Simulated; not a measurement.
# Si3U, a composed functional: a self-consistent calculation at fixed positions

Program: an electronic-structure code (development build), plane waves with its own PAW datasets. The cell is a known structure type with other elements put in, at an estimated volume. It was generated, and needn't be a real material.

## Input

Lengths are in Å, energies in eV and positions fractional. Keys for the starting density, mixing and convergence are left out.

```yaml
crystal:
  lattice:
    - [4.049058, 0.0, 0.0]
    - [0.0, 4.049058, 0.0]
    - [0.0, 0.0, 4.049058]
  atoms:
    - { symbol: Si, position: [0.0, 0.5, 0.5] }
    - { symbol: Si, position: [0.5, 0.0, 0.5] }
    - { symbol: Si, position: [0.5, 0.5, 0.0] }
    - { symbol: U, position: [0.0, 0.0, 0.0] }
kpoints:
  mp_grid: { grid: [3, 3, 3], shift: [0, 0, 0] }
magnetization:
  spin_polarized: false
scf:
  occupations: { method: fermi_dirac }
hamiltonian:
  pseudopotentials: { kind: paw }
  xc:
    exchange: pbe
    correlation: pbe
    exx: [{ coeff: 0.299, omega: 0.893 }, { coeff: 0.103 }]
basis:
  ecutwfc: 420
```

## Result

The hybrid ran on the mesh above. Its free energy and density were then corrected to a 5×5×5 mesh, by adding the change that a PBE run showed between the two meshes.

- Free energy: -15998.5079 eV per cell, -3999.6270 eV per atom (its zero depends on the PAW datasets)
- Valence electrons: 26
- Spin: not polarised

Electrons near each atom are the smooth valence density's integral over a sphere (radii in Å: Si 1.40, U 1.40). The spheres may overlap, only waves up to 11 Å⁻¹ are summed, and the values aren't ionic charges.

| Atom | Electrons |
|---|---|
| Si 1 | 3.46 |
| Si 2 | 3.46 |
| Si 3 | 3.46 |
| U 4 | 11.09 |

Long-wave Fourier components of the smooth valence density, as the integral over the cell of the density times exp(-iG·r), in electrons:

| h k l | d, Å | Re | Im |
|---|---|---|---|
| 0 0 1 | 4.049 | 6.18 | 0.00 |
| 0 1 0 | 4.049 | 6.18 | 0.00 |
| 1 0 0 | 4.049 | 6.18 | 0.00 |
| 0 1 1 | 2.863 | 3.93 | 0.00 |
| 0 1 -1 | 2.863 | 3.87 | 0.00 |
| 1 0 1 | 2.863 | 3.93 | 0.00 |
| 1 0 -1 | 2.863 | 3.87 | 0.00 |
| 1 1 0 | 2.863 | 3.93 | 0.00 |
| 1 -1 0 | 2.863 | 3.87 | 0.00 |
| 1 1 1 | 2.338 | 4.12 | 0.00 |
| 1 1 -1 | 2.338 | 4.01 | 0.00 |
| 1 -1 1 | 2.338 | 4.01 | 0.00 |
| 1 -1 -1 | 2.338 | 4.01 | 0.00 |
| 0 0 2 | 2.025 | 2.01 | 0.00 |

This state isn't known to be the ground state.
